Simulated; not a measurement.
# Cr2O8V2, a composed functional: a self-consistent calculation at fixed positions

Program: an electronic-structure code (development build), plane waves with its own PAW datasets. The cell is strained, with displaced atoms. It was generated, and needn't be a real material.

## Input

Lengths are in Å, energies in eV and positions fractional. Keys for the starting density, mixing and convergence are left out.

```yaml
crystal:
  lattice:
    - [2.88607594, 4.24148212, 0.01696025]
    - [2.84731421, -4.21518761, -0.03428719]
    - [0.01859969, -0.03731798, -6.22649123]
  atoms:
    - { symbol: Cr, position: [0.99922086, 0.99557816, 0.99834517] }
    - { symbol: Cr, position: [0.9944577, 0.99540089, 0.50010832] }
    - { symbol: O, position: [0.23787005, 0.75677444, 0.97445327] }
    - { symbol: O, position: [0.75757021, 0.24665037, 0.4717795] }
    - { symbol: O, position: [0.75966137, 0.23966626, 0.02502221] }
    - { symbol: O, position: [0.24348687, 0.76284725, 0.52666174] }
    - { symbol: O, position: [0.72710474, 0.78524084, 0.74841278] }
    - { symbol: O, position: [0.2819689, 0.23578959, 0.25026411] }
    - { symbol: O, position: [0.77844782, 0.72360417, 0.2550238] }
    - { symbol: O, position: [0.21930684, 0.26747459, 0.75046205] }
    - { symbol: V, position: [0.35001369, 0.64427355, 0.75082514] }
    - { symbol: V, position: [0.64376703, 0.35048614, 0.25188878] }
kpoints:
  mp_grid: { grid: [4, 4, 3], shift: [0.0, 0.0, 0.0] }
magnetization:
  spin_polarized: false
scf:
  occupations: { method: fermi_dirac }
  lower_state_search: "off"
hamiltonian:
  pseudopotentials: { kind: paw }
  xc: { exchange: r2scan, correlation: pbesol }
basis:
  ecutwfc: 500
```

## Result

- Free energy: -17176.7571 eV per cell, -1431.3964 eV per atom (its zero depends on the PAW datasets)
- Energy extrapolated to zero smearing: -17176.5150 eV per cell
- Valence electrons: 102
- k-points at the start of the run: 26
- Spin: not polarised

Electrons near each atom are the smooth valence density's integral over a sphere (radii in Å: Cr 1.40, O 0.95, V 1.40). The spheres may overlap, only waves up to 11 Å⁻¹ are summed, and the values aren't ionic charges.

| Atom | Electrons |
|---|---|
| Cr 1 | 13.25 |
| Cr 2 | 13.26 |
| O 3 | 5.72 |
| O 4 | 5.77 |
| O 5 | 5.71 |
| O 6 | 5.73 |
| O 7 | 5.72 |
| O 8 | 5.74 |
| O 9 | 5.74 |
| O 10 | 5.73 |
| V 11 | 14.40 |
| V 12 | 14.76 |

Long-wave Fourier components of the smooth valence density, as its integral over the cell times exp(-iG·r), in electrons:

| h k l | d, Å | Re | Im |
|---|---|---|---|
| 0 0 1 | 6.226 | -0.27 | 0.09 |
| 1 0 0 | 4.766 | 11.7 | 0.31 |
| 0 1 0 | 4.725 | 11.6 | 0.25 |
| 1 -1 0 | 4.228 | 15.4 | -0.29 |
| 1 0 -1 | 3.788 | -17.8 | -1.40 |
| 0 1 1 | 3.785 | -18.0 | 0.76 |
| 1 0 1 | 3.781 | 18.4 | 0.15 |
| 0 1 -1 | 3.743 | 18.1 | -0.97 |
| 1 -1 -1 | 3.518 | 22.9 | 0.16 |
| 1 -1 1 | 3.478 | -23.1 | 0.23 |
| 0 0 2 | 3.113 | 0.98 | 0.82 |
| 1 1 0 | 2.867 | 33.5 | 1.85 |
| 0 1 2 | 2.614 | 26.5 | 0.58 |
| 1 1 1 | 2.610 | 0.65 | 0.21 |

This state isn't known to be the ground state.
